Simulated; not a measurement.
# CoSe4SnCu2, PBEsol with spin-orbit coupling: a self-consistent calculation at fixed positions

Program: an electronic-structure code (development build), plane waves with its own PAW datasets. The cell is strained, with displaced atoms. It was generated, and needn't be a real material.

## Input

Lengths are in Å, energies in eV and positions fractional. Keys for the starting density, mixing and convergence are left out.

```yaml
crystal:
  lattice:
    - [-0.015956, 5.730565, 0.013152]
    - [5.940004, -0.015956, 0.098951]
    - [2.863253, 2.844176, -5.647083]
  atoms:
    - { symbol: Co, position: [0.012154, 0.951228, 0.014241], spin: 3, spin_axis: [0.93879, -0.22993, -0.25653] }
    - { symbol: Se, position: [0.358103, 0.41384, 0.719693] }
    - { symbol: Se, position: [0.582384, 0.075045, 0.275298] }
    - { symbol: Se, position: [0.938332, 0.891992, 0.742099] }
    - { symbol: Se, position: [0.09565, 0.670085, 0.235472] }
    - { symbol: Sn, position: [0.571571, 0.507002, 0.960438] }
    - { symbol: Cu, position: [0.760301, 0.257605, 0.50502], spin: 1, spin_axis: [0.23022, 0.76857, -0.5969] }
    - { symbol: Cu, position: [0.241651, 0.715512, 0.489728], spin: 1, spin_axis: [-0.47546, 0.24078, -0.84615] }
kpoints:
  mp_grid: { grid: [4, 4, 3], shift: [0.0, 0.0, 0.0] }
magnetization:
  noncollinear: true
  spin_orbit: true
scf:
  occupations: { method: fermi_dirac }
hamiltonian:
  pseudopotentials: { kind: paw_fr }
  xc: pbesol
basis:
  ecutwfc: 420
```

## Result

- Free energy: -45920.0716 eV per cell, -5740.0089 eV per atom (its zero depends on the PAW datasets)
- Energy extrapolated to zero smearing: -45919.9888 eV per cell
- Valence electrons: 133
- k-points at the start of the run: 48
- Spin: spinor wavefunctions
- Total spin moment of the cell: about (1.1, -1.4, 1.4) μB

Electrons near each atom are the smooth valence density's integral over a sphere (radii in Å: Co 1.39, Se 1.40, Sn 1.40, Cu 1.40). The spheres may overlap, only waves up to 11 Å⁻¹ are summed, and the values aren't ionic charges. The spin moments are the program's own, under a smooth weight round each atom that overlaps its neighbours', so an atom can show some of a neighbour's spin and they needn't add up to the total.

| Atom | Electrons | Spin moment (x, y, z), μB |
|---|---|---|
| Co 1 | 16.89 | 0.79, -0.98, 1.00 |
| Se 2 | 15.09 | 0.01, -0.02, 0.02 |
| Se 3 | 14.95 | 0.02, -0.03, 0.03 |
| Se 4 | 15.13 | 0.03, -0.04, 0.04 |
| Se 5 | 15.43 | 0.06, -0.08, 0.08 |
| Sn 6 | 12.17 | 0.00, 0.00, 0.00 |
| Cu 7 | 18.21 | 0.03, -0.03, 0.03 |
| Cu 8 | 18.84 | 0.03, -0.03, 0.03 |

Long-wave Fourier components of the smooth valence density, as its integral over the cell times exp(-iG·r), in electrons:

| h k l | d, Å | Re | Im |
|---|---|---|---|
| 0 0 1 | 5.701 | -12.6 | 0.81 |
| 0 1 0 | 5.341 | 3.28 | 12.2 |
| 0 1 1 | 5.194 | 13.3 | -1.78 |
| 1 0 0 | 5.130 | 10.5 | -2.82 |
| 1 0 1 | 5.110 | 8.60 | 4.36 |
| 1 -1 0 | 4.135 | -9.84 | -10.8 |
| 1 1 1 | 4.112 | -7.52 | 6.70 |
| 1 -1 1 | 3.380 | 43.9 | 32.9 |
| 1 1 0 | 3.378 | 52.6 | 44.4 |
| 1 -1 -1 | 3.315 | 52.9 | -56.7 |
| 1 1 2 | 3.293 | 52.8 | -40.3 |
| 0 1 -1 | 3.251 | 2.21 | 15.6 |
| 1 0 -1 | 3.174 | 5.78 | 1.74 |
| 1 0 2 | 3.160 | -0.72 | -1.80 |

This state isn't known to be the ground state.
